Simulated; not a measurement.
# B2La2N2Pd2, PBE: a self-consistent calculation at fixed positions

Program: an electronic-structure code (development build), plane waves with its own PAW datasets. The cell is a known structure type with other elements put in, then strained and with its atoms displaced. It was generated, and needn't be a real material.

## Input

Lengths are in Å, energies in eV and positions fractional. Keys for the starting density, mixing and convergence are left out.

```yaml
crystal:
  lattice:
    - [3.607262, -0.008137, -0.037621]
    - [-0.008137, 3.693967, 0.017237]
    - [-0.077057, 0.035306, 7.708035]
  atoms:
    - { symbol: B, position: [0.744084, 0.737293, 0.444637] }
    - { symbol: B, position: [0.233417, 0.248807, 0.564464] }
    - { symbol: La, position: [0.240936, 0.253359, 0.175196] }
    - { symbol: La, position: [0.767313, 0.74312, 0.825925] }
    - { symbol: "N", position: [0.749293, 0.745369, 0.187245] }
    - { symbol: "N", position: [0.239731, 0.251484, 0.831296] }
    - { symbol: Pd, position: [0.747194, 0.267005, 0.502065] }
    - { symbol: Pd, position: [0.251465, 0.7437, 0.501939] }
kpoints:
  mp_grid: { grid: [5, 5, 3], shift: [0.0, 0.5, 0.5] }
magnetization:
  spin_polarized: false
scf:
  occupations: { method: fermi_dirac }
  lower_state_search: "off"
hamiltonian:
  pseudopotentials: { kind: paw }
  xc: pbe
basis:
  ecutwfc: 420
```

## Result

- Free energy: -27524.0483 eV per cell, -3440.5060 eV per atom (its zero depends on the PAW datasets)
- Energy extrapolated to zero smearing: -27524.0193 eV per cell
- Valence electrons: 74
- k-points at the start of the run: 38
- Spin: not polarised

Electrons near each atom are the smooth valence density's integral over a sphere (radii in Å: B 1.15, La 1.40, N 1.02, Pd 1.40). The spheres may overlap, only waves up to 11 Å⁻¹ are summed, and the values aren't ionic charges.

| Atom | Electrons |
|---|---|
| B 1 | 4.25 |
| B 2 | 4.08 |
| La 3 | 8.36 |
| La 4 | 8.37 |
| N 5 | 4.74 |
| N 6 | 4.74 |
| Pd 7 | 18.84 |
| Pd 8 | 18.82 |

Long-wave Fourier components of the smooth valence density, as its integral over the cell times exp(-iG·r), in electrons:

| h k l | d, Å | Re | Im |
|---|---|---|---|
| 0 0 1 | 7.707 | -25.8 | 0.30 |
| 0 0 2 | 3.853 | 18.2 | -0.23 |
| 0 1 0 | 3.694 | -2.61 | 0.06 |
| 1 0 0 | 3.607 | 0.89 | -0.01 |
| 0 1 1 | 3.343 | 1.13 | -0.47 |
| 0 1 -1 | 3.319 | 2.37 | -0.47 |
| 1 0 -1 | 3.292 | 1.25 | -0.93 |
| 1 0 1 | 3.241 | 0.22 | 0.10 |
| 0 1 2 | 2.679 | -3.30 | -0.44 |
| 1 0 -2 | 2.660 | 1.14 | -0.66 |
| 0 1 -2 | 2.654 | 0.37 | -0.36 |
| 1 0 2 | 2.607 | -2.22 | -0.22 |
| 1 -1 0 | 2.586 | -6.15 | -0.78 |
| 1 1 0 | 2.575 | 6.19 | -1.06 |

This state isn't known to be the ground state.
